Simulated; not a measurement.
# CeSi6, PBE: a self-consistent calculation at fixed positions

Program: an electronic-structure code (development build), plane waves with its own PAW datasets. The cell is a known structure type with other elements put in, then strained and with its atoms displaced. It was generated, and needn't be a real material.

## Input

Lengths are in Å, energies in eV and positions fractional. Keys for the starting density, mixing and convergence are left out.

```yaml
crystal:
  lattice:
    - [5.010902, -0.004324, -0.009021]
    - [-0.004324, 4.985977, 0.006465]
    - [-0.009021, 0.006465, 5.096075]
  atoms:
    - { symbol: Ce, position: [0.495394, 0.498342, 0.497003] }
    - { symbol: Si, position: [0.000658, 0.990537, 0.294359] }
    - { symbol: Si, position: [0.994697, 0.99913, 0.695065] }
    - { symbol: Si, position: [0.311119, 0.997284, 0.993256] }
    - { symbol: Si, position: [0.704076, 0.002688, 0.003281] }
    - { symbol: Si, position: [0.008972, 0.297702, 0.000754] }
    - { symbol: Si, position: [0.993725, 0.695938, 0.986764] }
kpoints:
  mp_grid: { grid: [4, 4, 4], shift: [0.0, 0.0, 0.0] }
magnetization:
  spin_polarized: false
scf:
  occupations: { method: fermi_dirac }
  lower_state_search: "off"
hamiltonian:
  pseudopotentials: { kind: paw }
  xc: pbe
basis:
  ecutwfc: 420
```

## Result

- Free energy: -10379.3318 eV per cell, -1482.7617 eV per atom (its zero depends on the PAW datasets)
- Energy extrapolated to zero smearing: -10379.1270 eV per cell
- Valence electrons: 36
- k-points at the start of the run: 36
- Spin: not polarised

Electrons near each atom are the smooth valence density's integral over a sphere (radii in Å: Ce 1.40, Si 1.40). The spheres may overlap, only waves up to 11 Å⁻¹ are summed, and the values aren't ionic charges.

| Atom | Electrons |
|---|---|
| Ce 1 | 9.21 |
| Si 2 | 4.61 |
| Si 3 | 4.58 |
| Si 4 | 4.59 |
| Si 5 | 4.79 |
| Si 6 | 4.70 |
| Si 7 | 4.69 |

Long-wave Fourier components of the smooth valence density, as its integral over the cell times exp(-iG·r), in electrons:

| h k l | d, Å | Re | Im |
|---|---|---|---|
| 0 0 1 | 5.096 | 0.69 | 0.05 |
| 1 0 0 | 5.011 | 0.54 | -0.11 |
| 0 1 0 | 4.986 | 0.61 | 0.05 |
| 1 0 -1 | 3.579 | 7.08 | 0.00 |
| 0 1 1 | 3.568 | 7.09 | 0.06 |
| 1 0 1 | 3.567 | 7.12 | 0.38 |
| 0 1 -1 | 3.559 | 7.19 | -0.07 |
| 1 -1 0 | 3.537 | 7.07 | 0.15 |
| 1 1 0 | 3.531 | 6.84 | 0.44 |
| 1 -1 -1 | 2.912 | -6.14 | 0.12 |
| 1 1 -1 | 2.904 | -6.16 | -0.03 |
| 1 1 1 | 2.902 | -6.16 | -0.31 |
| 1 -1 1 | 2.900 | -5.95 | -0.14 |
| 0 0 2 | 2.548 | 5.13 | 0.19 |

This state isn't known to be the ground state.
